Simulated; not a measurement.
# Sn3Ag3Lu3, a composed functional: a self-consistent calculation at fixed positions

Program: an electronic-structure code (development build), plane waves with its own PAW datasets. The cell is a known structure type with other elements put in, at an estimated volume, with no exact symmetry. It was generated, and needn't be a real material.

## Input

Lengths are in Å, energies in eV and positions fractional. Keys for the starting density, mixing and convergence are left out.

```yaml
crystal:
  lattice:
    - [3.71622609, 6.49968169, -0.04681886]
    - [-3.66695125, 6.47123271, 0.07453458]
    - [-0.07166103, 0.00944971, 4.34151952]
  atoms:
    - { symbol: Sn, position: [0.00657, 0.00069, 0.002512] }
    - { symbol: Ag, position: [0.248886, 0.757894, 0.497829] }
    - { symbol: Ag, position: [0.75643, 0.998884, 0.50335] }
    - { symbol: Ag, position: [0.007686, 0.251126, 0.506766] }
    - { symbol: Lu, position: [0.578105, 0.422243, 0.007739] }
    - { symbol: Lu, position: [0.41972, 0.003046, 0.005826] }
    - { symbol: Lu, position: [0.002521, 0.581759, 0.002316] }
    - { symbol: Sn, position: [0.333184, 0.334431, 0.505035] }
    - { symbol: Sn, position: [0.666759, 0.671538, 0.498923] }
kpoints:
  mp_grid: { grid: [3, 3, 4], shift: [0.0, 0.0, 0.5] }
magnetization:
  spin_polarized: false
scf:
  occupations: { method: fermi_dirac }
  lower_state_search: "off"
hamiltonian:
  pseudopotentials: { kind: paw }
  xc:
    exchange: { pbe: { weight: 1.0, kappa: 0.763, mu: 0.1357 } }
    correlation: { pbe: { weight: 1.0, beta: 0.0402 } }
basis:
  ecutwfc: 420
```

## Result

- Free energy: -84401.1867 eV per cell, -9377.9096 eV per atom (its zero depends on the PAW datasets)
- Energy extrapolated to zero smearing: -84401.1562 eV per cell
- Valence electrons: 174
- k-points at the start of the run: 18
- Spin: not polarised

Electrons near each atom are the smooth valence density's integral over a sphere (radii in Å: Sn 1.40, Ag 1.40, Lu 1.40). The spheres may overlap, only waves up to 11 Å⁻¹ are summed, and the values aren't ionic charges.

| Atom | Electrons |
|---|---|
| Sn 1 | 12.42 |
| Ag 2 | 18.12 |
| Ag 3 | 18.09 |
| Ag 4 | 18.11 |
| Lu 5 | 22.77 |
| Lu 6 | 22.81 |
| Lu 7 | 22.79 |
| Sn 8 | 12.49 |
| Sn 9 | 12.48 |

Long-wave Fourier components of the smooth valence density, as the integral over the cell of the density times exp(-iG·r), in electrons:

| h k l | d, Å | Re | Im |
|---|---|---|---|
| 1 1 0 | 6.485 | -0.33 | -0.22 |
| 1 0 0 | 6.436 | 0.92 | -1.98 |
| 0 1 0 | 6.393 | 1.19 | 0.34 |
| 0 0 1 | 4.340 | 4.07 | -1.17 |
| 2 1 0 | 3.743 | -10.1 | 6.05 |
| 1 2 0 | 3.718 | -8.06 | -5.57 |
| 1 -1 0 | 3.690 | -6.85 | -6.52 |
| 1 0 -1 | 3.643 | -10.2 | -1.73 |
| 0 1 1 | 3.643 | -9.48 | 0.12 |
| 1 1 1 | 3.614 | -9.09 | 0.11 |
| 1 1 -1 | 3.599 | -8.66 | 1.21 |
| 1 0 1 | 3.555 | -10.2 | 1.25 |
| 0 1 -1 | 3.540 | -11.0 | -0.62 |
| 2 2 0 | 3.243 | 23.7 | -0.16 |

This state isn't known to be the ground state.
